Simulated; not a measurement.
# S8Tl8Au2P2Pt2Cl12, r2SCAN: a self-consistent calculation at fixed positions

Program: an electronic-structure code (development build), plane waves with its own PAW datasets. The cell is a stack of two films. It was generated, and needn't be a real material.

## Input

Lengths are in Å, energies in eV and positions fractional. Keys for the starting density, mixing and convergence are left out.

```yaml
crystal:
  lattice:
    - [6.644053, 0.15428, 0.055456]
    - [-0.156706, -6.710435, 0.065787]
    - [0.163306, -0.190728, 19.85576]
  atoms:
    - { symbol: S, position: [0.294673, 0.839565, 0.068081] }
    - { symbol: S, position: [0.497041, 0.338185, 0.308697] }
    - { symbol: S, position: [0.490476, 0.832506, 0.310279] }
    - { symbol: S, position: [0.335129, 0.351053, 0.071617] }
    - { symbol: Tl, position: [0.841933, 0.120173, 0.031881] }
    - { symbol: Tl, position: [0.946117, 0.599516, 0.347293] }
    - { symbol: S, position: [0.721052, 0.093999, 0.192693] }
    - { symbol: S, position: [0.107315, 0.587904, 0.178856] }
    - { symbol: Au, position: [0.34874, 0.841733, 0.407724] }
    - { symbol: Au, position: [0.352849, 0.344133, 0.405852] }
    - { symbol: P, position: [0.679359, 0.094205, 0.29191] }
    - { symbol: P, position: [0.135551, 0.589888, 0.081905] }
    - { symbol: Tl, position: [0.201925, 0.088494, 0.206502] }
    - { symbol: Tl, position: [0.636745, 0.585783, 0.166473] }
    - { symbol: S, position: [0.93668, 0.090295, 0.342185] }
    - { symbol: S, position: [0.880573, 0.59403, 0.038395] }
    - { symbol: Pt, position: [0.779888, 0.206792, 0.538263] }
    - { symbol: Pt, position: [0.285192, 0.709513, 0.796067] }
    - { symbol: Tl, position: [0.793592, 0.716832, 0.662197] }
    - { symbol: Tl, position: [0.288352, 0.207033, 0.92382] }
    - { symbol: Tl, position: [0.295624, 0.191532, 0.667857] }
    - { symbol: Tl, position: [0.815356, 0.694022, 0.923975] }
    - { symbol: Cl, position: [0.029392, 0.443077, 0.53194] }
    - { symbol: Cl, position: [0.533423, 0.948487, 0.792884] }
    - { symbol: Cl, position: [0.808255, 0.214849, 0.655043] }
    - { symbol: Cl, position: [0.298491, 0.715618, 0.920432] }
    - { symbol: Cl, position: [0.560733, 0.98379, 0.523928] }
    - { symbol: Cl, position: [0.056345, 0.480472, 0.793365] }
    - { symbol: Cl, position: [0.28699, 0.702629, 0.672917] }
    - { symbol: Cl, position: [0.805991, 0.192446, 0.927046] }
    - { symbol: Cl, position: [0.555606, 0.433854, 0.534454] }
    - { symbol: Cl, position: [0.051802, 0.939593, 0.790452] }
    - { symbol: Cl, position: [0.023982, 0.953095, 0.535935] }
    - { symbol: Cl, position: [0.527128, 0.461479, 0.793012] }
kpoints:
  mp_grid: { grid: [3, 3, 1], shift: [0.0, 0.0, 0.5] }
magnetization:
  spin_polarized: false
scf:
  occupations: { method: fermi_dirac, width: 0.0162 }
  lower_state_search: "off"
hamiltonian:
  pseudopotentials: { kind: paw }
  xc: r2scan
basis:
  ecutwfc: 500
```

## Result

- Free energy: -164850.7213 eV per cell, -4848.5506 eV per atom (its zero depends on the PAW datasets)
- Energy extrapolated to zero smearing: -164850.7119 eV per cell
- Valence electrons: 320
- k-points at the start of the run: 5
- Spin: not polarised

Electrons near each atom are the smooth valence density's integral over a sphere (radii in Å: S 1.32, Tl 1.40, Au 1.40, P 1.39, Pt 1.40, Cl 1.28). The spheres may overlap, only waves up to 11 Å⁻¹ are summed, and the values aren't ionic charges.

| Atom | Electrons |
|---|---|
| S 1 | 5.47 |
| S 2 | 5.64 |
| S 3 | 5.62 |
| S 4 | 5.31 |
| Tl 5 | 11.48 |
| Tl 6 | 11.10 |
| S 7 | 5.45 |
| S 8 | 5.55 |
| Au 9 | 17.86 |
| Au 10 | 17.85 |
| P 11 | 5.58 |
| P 12 | 6.07 |
| Tl 13 | 11.15 |
| Tl 14 | 11.16 |
| S 15 | 5.44 |
| S 16 | 5.74 |
| Pt 17 | 17.48 |
| Pt 18 | 17.36 |
| Tl 19 | 11.10 |
| Tl 20 | 11.13 |
| Tl 21 | 11.11 |
| Tl 22 | 11.27 |
| Cl 23 | 6.30 |
| Cl 24 | 6.32 |
| Cl 25 | 6.21 |
| Cl 26 | 6.16 |
| Cl 27 | 6.49 |
| Cl 28 | 6.45 |
| Cl 29 | 6.18 |
| Cl 30 | 6.43 |
| Cl 31 | 6.33 |
| Cl 32 | 6.30 |
| Cl 33 | 6.20 |
| Cl 34 | 6.22 |

Long-wave Fourier components of the smooth valence density, as its integral over the cell times exp(-iG·r), in electrons:

| h k l | d, Å | Re | Im |
|---|---|---|---|
| 0 0 1 | 19.851 | -16.9 | 7.88 |
| 0 0 2 | 9.925 | 3.10 | 17.4 |
| 0 1 0 | 6.704 | -0.10 | -0.81 |
| 1 0 0 | 6.638 | -6.92 | -18.6 |
| 0 0 3 | 6.617 | -2.34 | -10.1 |
| 0 1 1 | 6.390 | -19.6 | 17.4 |
| 1 0 1 | 6.328 | 17.9 | 5.44 |
| 0 1 -1 | 6.313 | 6.44 | 19.6 |
| 1 0 -1 | 6.263 | 13.1 | -8.34 |
| 0 1 2 | 5.608 | -12.4 | -32.4 |
| 1 0 2 | 5.562 | 43.6 | 6.98 |
| 0 1 -2 | 5.505 | 21.8 | -26.3 |
| 1 0 -2 | 5.474 | -24.6 | 39.5 |
| 0 0 4 | 4.963 | -12.0 | -0.49 |

This state isn't known to be the ground state.
